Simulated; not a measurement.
# TmRu3B, r2SCAN: a self-consistent calculation at fixed positions

Program: an electronic-structure code (development build), plane waves with its own PAW datasets. The cell is a known structure type with other elements put in, then strained and with its atoms displaced. It was generated, and needn't be a real material.

## Input

Lengths are in Å, energies in eV and positions fractional. Keys for the starting density, mixing and convergence are left out.

```yaml
crystal:
  lattice:
    - [4.05113, 0.004827, -0.011814]
    - [0.004827, 3.984348, 0.037967]
    - [-0.011814, 0.037967, 4.065197]
  atoms:
    - { symbol: Tm, position: [0.00713, 0.97138, 0.983283] }
    - { symbol: Ru, position: [0.018799, 0.500437, 0.494502] }
    - { symbol: Ru, position: [0.465793, 0.031414, 0.500008] }
    - { symbol: Ru, position: [0.513345, 0.487008, 0.025121] }
    - { symbol: B, position: [0.485372, 0.520787, 0.460383] }
kpoints:
  mp_grid: { grid: [5, 5, 5], shift: [0.0, 0.0, 0.5] }
magnetization:
  spin_polarized: false
scf:
  occupations: { method: fermi_dirac, width: 0.032 }
  lower_state_search: standard
hamiltonian:
  pseudopotentials: { kind: paw }
  xc: r2scan
basis:
  ecutwfc: 500
```

## Result

- Free energy: -30749.9469 eV per cell, -6149.9894 eV per atom (its zero depends on the PAW datasets)
- Energy extrapolated to zero smearing: -30749.9270 eV per cell
- Valence electrons: 74
- k-points at the start of the run: 63
- Spin: not polarised

Electrons near each atom are the smooth valence density's integral over a sphere (radii in Å: Tm 1.40, Ru 1.40, B 1.15). The spheres may overlap, only waves up to 11 Å⁻¹ are summed, and the values aren't ionic charges.

| Atom | Electrons |
|---|---|
| Tm 1 | 21.23 |
| Ru 2 | 15.66 |
| Ru 3 | 15.70 |
| Ru 4 | 15.72 |
| B 5 | 4.35 |

Long-wave Fourier components of the smooth valence density, as its integral over the cell times exp(-iG·r), in electrons:

| h k l | d, Å | Re | Im |
|---|---|---|---|
| 0 0 1 | 4.065 | 4.11 | -0.92 |
| 1 0 0 | 4.051 | 4.51 | -4.01 |
| 0 1 0 | 3.984 | 3.83 | 0.22 |
| 1 0 -1 | 2.878 | 7.11 | 0.18 |
| 0 1 1 | 2.872 | 6.96 | 7.38 |
| 1 0 1 | 2.861 | 7.35 | 6.44 |
| 1 1 0 | 2.844 | 7.28 | 2.98 |
| 1 -1 0 | 2.837 | 7.64 | -7.24 |
| 0 1 -1 | 2.819 | 7.61 | -0.11 |
| 1 -1 -1 | 2.346 | 32.9 | -2.45 |
| 1 1 1 | 2.341 | 33.8 | 1.20 |
| 1 1 -1 | 2.320 | 33.8 | 0.78 |
| 1 -1 1 | 2.307 | 32.7 | -2.00 |
| 0 0 2 | 2.032 | 29.3 | 1.28 |

This state isn't known to be the ground state.
